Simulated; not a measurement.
# Cu2Co2Fe4, PBE: a self-consistent calculation at fixed positions

Program: an electronic-structure code (development build), plane waves with its own PAW datasets. The cell is disordered. It was generated, and needn't be a real material.

## Input

Lengths are in Å, energies in eV and positions fractional. Keys for the starting density, mixing and convergence are left out.

```yaml
crystal:
  lattice:
    - [4.72157, -0.1854, 0.196542]
    - [-0.460695, 4.045608, -0.294548]
    - [0.365403, 0.52614, 5.556773]
  atoms:
    - { symbol: Cu, position: [0.548921, 0.114271, 0.14998] }
    - { symbol: Cu, position: [0.649428, 0.471911, 0.484703] }
    - { symbol: Co, position: [0.04828, 0.439085, 0.709395] }
    - { symbol: Co, position: [0.912235, 0.01841, 0.443145] }
    - { symbol: Fe, position: [0.362546, 0.932998, 0.570266] }
    - { symbol: Fe, position: [0.950737, 0.917641, 0.922999] }
    - { symbol: Fe, position: [0.481866, 0.594166, 0.892625] }
    - { symbol: Fe, position: [0.22083, 0.508721, 0.289323] }
kpoints:
  mp_grid: { grid: [4, 5, 3], shift: [0.5, 0.0, 0.5] }
magnetization:
  spin_polarized: false
scf:
  occupations: { method: fermi_dirac }
  lower_state_search: "off"
hamiltonian:
  pseudopotentials: { kind: paw }
  xc: pbe
basis:
  ecutwfc: 420
```

## Result

- Free energy: -41418.1880 eV per cell, -5177.2735 eV per atom (its zero depends on the PAW datasets)
- Energy extrapolated to zero smearing: -41417.8714 eV per cell
- Valence electrons: 136
- k-points at the start of the run: 30
- Spin: not polarised

Electrons near each atom are the smooth valence density's integral over a sphere (radii in Å: Cu 1.40, Co 1.39, Fe 1.40). The spheres may overlap, only waves up to 11 Å⁻¹ are summed, and the values aren't ionic charges.

| Atom | Electrons |
|---|---|
| Cu 1 | 18.69 |
| Cu 2 | 18.98 |
| Co 3 | 16.91 |
| Co 4 | 16.82 |
| Fe 5 | 15.92 |
| Fe 6 | 15.52 |
| Fe 7 | 15.70 |
| Fe 8 | 15.72 |

Long-wave Fourier components of the smooth valence density, as its integral over the cell times exp(-iG·r), in electrons:

| h k l | d, Å | Re | Im |
|---|---|---|---|
| 0 0 1 | 5.561 | -18.0 | 1.62 |
| 1 0 0 | 4.646 | -6.19 | 0.69 |
| 0 1 0 | 4.032 | -3.43 | -0.59 |
| 1 0 1 | 3.768 | -3.48 | 12.3 |
| 1 0 -1 | 3.393 | -8.72 | -14.9 |
| 1 -1 0 | 3.313 | 0.11 | 8.77 |
| 0 1 1 | 3.313 | -5.71 | -3.86 |
| 0 1 -1 | 3.218 | 19.2 | 14.4 |
| 1 -1 1 | 2.912 | 3.84 | 11.6 |
| 1 1 0 | 2.833 | 14.5 | 9.88 |
| 1 -1 -1 | 2.785 | 6.89 | -0.41 |
| 0 0 2 | 2.781 | 13.9 | 7.73 |
| 1 1 1 | 2.617 | 20.4 | 20.4 |
| 1 0 2 | 2.506 | -14.8 | 37.6 |

This state isn't known to be the ground state.
